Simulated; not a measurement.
# FeBr3Rb, r2SCAN: a self-consistent calculation at fixed positions

Program: an electronic-structure code (development build), plane waves with its own PAW datasets. The cell is a known structure type with other elements put in, at an estimated volume. It was generated, and needn't be a real material.

## Input

Lengths are in Å, energies in eV and positions fractional. Keys for the starting density, mixing and convergence are left out.

```yaml
crystal:
  lattice:
    - [5.46322363, 0.0, 0.0]
    - [0.0, 5.46322363, 0.0]
    - [0.0, 0.0, 5.46322363]
  atoms:
    - { symbol: Fe, position: [0.0, 0.0, 0.0], spin: 4.0 }
    - { symbol: Br, position: [0.5, 0.0, 0.0] }
    - { symbol: Br, position: [0.0, 0.5, 0.0] }
    - { symbol: Br, position: [0.0, 0.0, 0.5] }
    - { symbol: Rb, position: [0.5, 0.5, 0.5] }
kpoints:
  mp_grid: { grid: [4, 4, 4], shift: [0.5, 0.5, 0.5] }
magnetization:
  spin_polarized: true
scf:
  occupations: { method: fermi_dirac, width: 0.0531 }
hamiltonian:
  pseudopotentials: { kind: paw }
  xc: r2scan
basis:
  ecutwfc: 500
```

## Result

- Free energy: -16148.2872 eV per cell, -3229.6574 eV per atom (its zero depends on the PAW datasets)
- Energy extrapolated to zero smearing: -16148.2870 eV per cell
- Valence electrons: 46
- k-points at the start of the run: 32 (the crystal's symmetry wasn't imposed)
- Spin: collinear
- Total spin moment of the cell: about 4.0 μB

Electrons near each atom are the smooth valence density's integral over a sphere (radii in Å: Fe 1.40, Br 1.40, Rb 1.40). The spheres may overlap, only waves up to 11 Å⁻¹ are summed, and the values aren't ionic charges. The spin moments are the program's own, from other spheres that don't overlap.

| Atom | Electrons | Spin moment, μB |
|---|---|---|
| Fe 1 | 14.74 | 3.66 |
| Br 2 | 6.10 | 0.07 |
| Br 3 | 6.11 | 0.05 |
| Br 4 | 6.10 | 0.07 |
| Rb 5 | 7.43 | 0.00 |

Long-wave Fourier components of the smooth valence density, as the integral over the cell of the density times exp(-iG·r), in electrons:

| h k l | d, Å | Re | Im |
|---|---|---|---|
| 0 0 1 | 5.463 | 12.7 | 0.00 |
| 0 1 0 | 5.463 | 12.6 | 0.00 |
| 1 0 0 | 5.463 | 12.7 | 0.00 |
| 0 1 1 | 3.863 | 13.8 | 0.00 |
| 0 1 -1 | 3.863 | 13.8 | 0.00 |
| 1 0 1 | 3.863 | 13.8 | 0.00 |
| 1 0 -1 | 3.863 | 13.7 | 0.00 |
| 1 1 0 | 3.863 | 13.8 | 0.00 |
| 1 -1 0 | 3.863 | 13.8 | 0.00 |
| 1 1 1 | 3.154 | -2.29 | 0.00 |
| 1 1 -1 | 3.154 | -2.37 | 0.00 |
| 1 -1 1 | 3.154 | -2.29 | 0.00 |
| 1 -1 -1 | 3.154 | -2.37 | 0.00 |
| 0 0 2 | 2.732 | 21.4 | 0.00 |

This state isn't known to be the ground state.
